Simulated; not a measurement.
# P2Ag2Ba2, Hartree-Fock: a self-consistent calculation at fixed positions

Program: an electronic-structure code (development build), plane waves with its own PAW datasets. The cell is a known structure type with other elements put in, then strained and with its atoms displaced. It was generated, and needn't be a real material.

## Input

Lengths are in Å, energies in eV and positions fractional. Keys for the starting density, mixing and convergence are left out.

```yaml
crystal:
  lattice:
    - [4.434249, 0.016492, 0.013944]
    - [-2.202842, 3.851902, 0.011179]
    - [0.02689, 0.040418, 8.609178]
  atoms:
    - { symbol: P, position: [0.372413, 0.649123, 0.263269] }
    - { symbol: P, position: [0.679089, 0.337797, 0.73845] }
    - { symbol: Ag, position: [0.328519, 0.666805, 0.746434] }
    - { symbol: Ag, position: [0.695086, 0.361066, 0.245638] }
    - { symbol: Ba, position: [0.978542, 0.993072, 0.975807] }
    - { symbol: Ba, position: [0.966469, 0.991452, 0.512374] }
kpoints:
  mp_grid: { grid: [3, 3, 1], shift: [0, 0, 0] }
magnetization:
  spin_polarized: false
scf:
  occupations: { method: fermi_dirac }
hamiltonian:
  pseudopotentials: { kind: paw }
  xc: hf
basis:
  ecutwfc: 420
```

## Result

The hybrid ran on the mesh above. Its free energy and density were then corrected to a 5×5×2 mesh, by adding the change that a PBE run showed between the two meshes.

- Free energy: -28319.4301 eV per cell, -4719.9050 eV per atom (its zero depends on the PAW datasets)
- Valence electrons: 68
- k-points at the start of the run: 5
- Spin: not polarised

Electrons near each atom are the smooth valence density's integral over a sphere (radii in Å: P 1.39, Ag 1.40, Ba 1.40). The spheres may overlap, only waves up to 11 Å⁻¹ are summed, and the values aren't ionic charges.

| Atom | Electrons |
|---|---|
| P 1 | 4.65 |
| P 2 | 4.73 |
| Ag 3 | 18.31 |
| Ag 4 | 18.29 |
| Ba 5 | 7.34 |
| Ba 6 | 7.37 |

Long-wave Fourier components of the smooth valence density, as the integral over the cell of the density times exp(-iG·r), in electrons:

| h k l | d, Å | Re | Im |
|---|---|---|---|
| 0 0 1 | 8.609 | -0.73 | 1.84 |
| 0 0 2 | 4.304 | -26.5 | -0.66 |
| 0 1 0 | 3.860 | -10.2 | 1.79 |
| 1 0 0 | 3.857 | -5.53 | 3.16 |
| 1 -1 0 | 3.833 | -7.45 | 1.43 |
| 0 1 1 | 3.534 | -18.7 | 2.56 |
| 1 0 1 | 3.533 | 21.5 | 0.06 |
| 0 1 -1 | 3.510 | 18.8 | -3.80 |
| 1 0 -1 | 3.507 | -21.0 | 0.55 |
| 1 -1 1 | 3.502 | -19.4 | -1.23 |
| 1 -1 -1 | 3.501 | 19.6 | -0.67 |
| 0 1 2 | 2.887 | 21.6 | 0.29 |
| 1 0 2 | 2.887 | 18.5 | 0.80 |
| 0 0 3 | 2.870 | 0.22 | 2.04 |

This state isn't known to be the ground state.
